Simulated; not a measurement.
# Cl8Pb4, r2SCAN: a self-consistent calculation at fixed positions

Program: an electronic-structure code (development build), plane waves with its own PAW datasets. The cell is a known structure type with other elements put in, at an estimated volume. It was generated, and needn't be a real material.

## Input

Lengths are in Å, energies in eV and positions fractional. Keys for the starting density, mixing and convergence are left out.

```yaml
crystal:
  lattice:
    - [7.702421, 0.0, 0.0]
    - [0.0, 9.117892, 0.0]
    - [0.0, 0.0, 4.522532]
  atoms:
    - { symbol: Cl, position: [0.8576, 0.0778, 0.25] }
    - { symbol: Cl, position: [0.1424, 0.9222, 0.75] }
    - { symbol: Cl, position: [0.3576, 0.4222, 0.25] }
    - { symbol: Cl, position: [0.6424, 0.5778, 0.75] }
    - { symbol: Cl, position: [0.4807, 0.8376, 0.25] }
    - { symbol: Cl, position: [0.5193, 0.1624, 0.75] }
    - { symbol: Cl, position: [0.9807, 0.6624, 0.25] }
    - { symbol: Cl, position: [0.0193, 0.3376, 0.75] }
    - { symbol: Pb, position: [0.2657, 0.0884, 0.25] }
    - { symbol: Pb, position: [0.7343, 0.9116, 0.75] }
    - { symbol: Pb, position: [0.7657, 0.4116, 0.25] }
    - { symbol: Pb, position: [0.2343, 0.5884, 0.75] }
kpoints:
  mp_grid: { grid: [3, 2, 4], shift: [0.5, 0.0, 0.5] }
magnetization:
  spin_polarized: false
scf:
  occupations: { method: methfessel_paxton, width: 0.0777 }
  lower_state_search: "off"
hamiltonian:
  pseudopotentials: { kind: paw }
  xc: r2scan
basis:
  ecutwfc: 500
```

## Result

- Free energy: -56368.3296 eV per cell, -4697.3608 eV per atom (its zero depends on the PAW datasets)
- Energy extrapolated to zero smearing: -56368.3296 eV per cell
- Valence electrons: 112
- k-points at the start of the run: 8
- Spin: not polarised

Electrons near each atom are the smooth valence density's integral over a sphere (radii in Å: Cl 1.28, Pb 1.40). The spheres may overlap, only waves up to 11 Å⁻¹ are summed, and the values aren't ionic charges.

| Atom | Electrons |
|---|---|
| Cl 1 | 6.22 |
| Cl 2 | 6.22 |
| Cl 3 | 6.22 |
| Cl 4 | 6.22 |
| Cl 5 | 6.20 |
| Cl 6 | 6.20 |
| Cl 7 | 6.20 |
| Cl 8 | 6.20 |
| Pb 9 | 11.73 |
| Pb 10 | 11.73 |
| Pb 11 | 11.73 |
| Pb 12 | 11.73 |

Long-wave Fourier components of the smooth valence density, as its integral over the cell times exp(-iG·r), in electrons:

| h k l | d, Å | Re | Im |
|---|---|---|---|
| 1 1 0 | 5.884 | -3.01 | 0.00 |
| 1 -1 0 | 5.884 | -3.01 | 0.00 |
| 0 2 0 | 4.559 | 20.2 | 0.00 |
| 0 1 1 | 4.051 | -12.5 | 0.00 |
| 0 1 -1 | 4.051 | 12.5 | 0.00 |
| 1 2 0 | 3.923 | -18.7 | 0.00 |
| 1 -2 0 | 3.923 | 18.7 | 0.00 |
| 2 0 0 | 3.851 | -21.7 | 0.00 |
| 1 1 1 | 3.586 | -18.3 | 0.00 |
| 1 1 -1 | 3.586 | 18.3 | 0.00 |
| 1 -1 1 | 3.586 | -18.3 | 0.00 |
| 1 -1 -1 | 3.586 | 18.3 | 0.00 |
| 2 1 0 | 3.548 | 7.93 | 0.00 |
| 2 -1 0 | 3.548 | -7.93 | 0.00 |

This state isn't known to be the ground state.
